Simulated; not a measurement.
# Cd2Pd2S4Cs2, PBE +U: a self-consistent calculation at fixed positions

Program: an electronic-structure code (development build), plane waves with its own PAW datasets. The cell is a known structure type with other elements put in, then strained and with its atoms displaced. It was generated, and needn't be a real material.

## Input

Lengths are in Å, energies in eV and positions fractional. Keys for the starting density, mixing and convergence are left out.

```yaml
crystal:
  lattice:
    - [6.459934, 0.031089, -0.055273]
    - [3.196781, -6.853338, -0.065405]
    - [0.050686, -0.032444, -5.916988]
  atoms:
    - { symbol: Cd, position: [0.76209, 0.968571, 0.520598] }
    - { symbol: Cd, position: [0.240759, 0.005775, 0.484889] }
    - { symbol: Pd, position: [0.501036, 0.978745, 0.994894] }
    - { symbol: Pd, position: [0.005765, 0.00545, 0.978413] }
    - { symbol: S, position: [0.602205, 0.778464, 0.677434] }
    - { symbol: S, position: [0.8629, 0.241801, 0.708158] }
    - { symbol: S, position: [0.408147, 0.206536, 0.299225] }
    - { symbol: S, position: [0.111035, 0.804562, 0.2704] }
    - { symbol: Cs, position: [0.224505, 0.487617, 0.756302] }
    - { symbol: Cs, position: [0.760877, 0.47861, 0.242247] }
kpoints:
  mp_grid: { grid: [3, 3, 3], shift: [0.5, 0.5, 0.0] }
magnetization:
  spin_polarized: true
scf:
  occupations: { method: fermi_dirac, width: 0.1038 }
hamiltonian:
  pseudopotentials: { kind: paw }
  xc: pbe
  hubbard:
    projectors: all-electron-ortho-atomic
    sites: [{ species: Pd, l: d, u_eff: 0.52 }]
    double_counting: amf
basis:
  ecutwfc: 420
```

## Result

- Free energy: -45409.8345 eV per cell, -4540.9834 eV per atom (its zero depends on the PAW datasets)
- Energy extrapolated to zero smearing: -45409.7510 eV per cell
- Valence electrons: 118
- k-points at the start of the run: 14
- Spin: collinear, with every site's spin moment under 0.01 μB

Electrons near each atom are the smooth valence density's integral over a sphere (radii in Å: Cd 1.40, Pd 1.40, S 1.32, Cs 1.40). The spheres may overlap, only waves up to 11 Å⁻¹ are summed, and the values aren't ionic charges.

| Atom | Electrons |
|---|---|
| Cd 1 | 18.91 |
| Cd 2 | 18.88 |
| Pd 3 | 17.17 |
| Pd 4 | 17.37 |
| S 5 | 5.49 |
| S 6 | 5.37 |
| S 7 | 5.37 |
| S 8 | 5.51 |
| Cs 9 | 6.69 |
| Cs 10 | 6.70 |

Long-wave Fourier components of the smooth valence density, as its integral over the cell times exp(-iG·r), in electrons:

| h k l | d, Å | Re | Im |
|---|---|---|---|
| 0 1 0 | 6.868 | 59.2 | 2.81 |
| 0 0 1 | 5.916 | -8.54 | 2.87 |
| 1 0 0 | 5.867 | 2.73 | 0.42 |
| 1 1 0 | 5.823 | -1.93 | -4.07 |
| 0 1 1 | 4.507 | -4.96 | 0.14 |
| 0 1 -1 | 4.458 | -4.26 | -2.51 |
| 1 1 1 | 4.193 | -1.22 | -2.32 |
| 1 0 1 | 4.189 | -4.37 | 0.65 |
| 1 0 -1 | 4.143 | 2.67 | -2.92 |
| 1 1 -1 | 4.109 | 5.99 | -1.47 |
| 1 -1 0 | 3.753 | 3.28 | 0.31 |
| 1 2 0 | 3.718 | -3.37 | -4.69 |
| 0 2 0 | 3.434 | 48.8 | 9.82 |
| 2 1 0 | 3.229 | 14.7 | -0.28 |

This state isn't known to be the ground state.
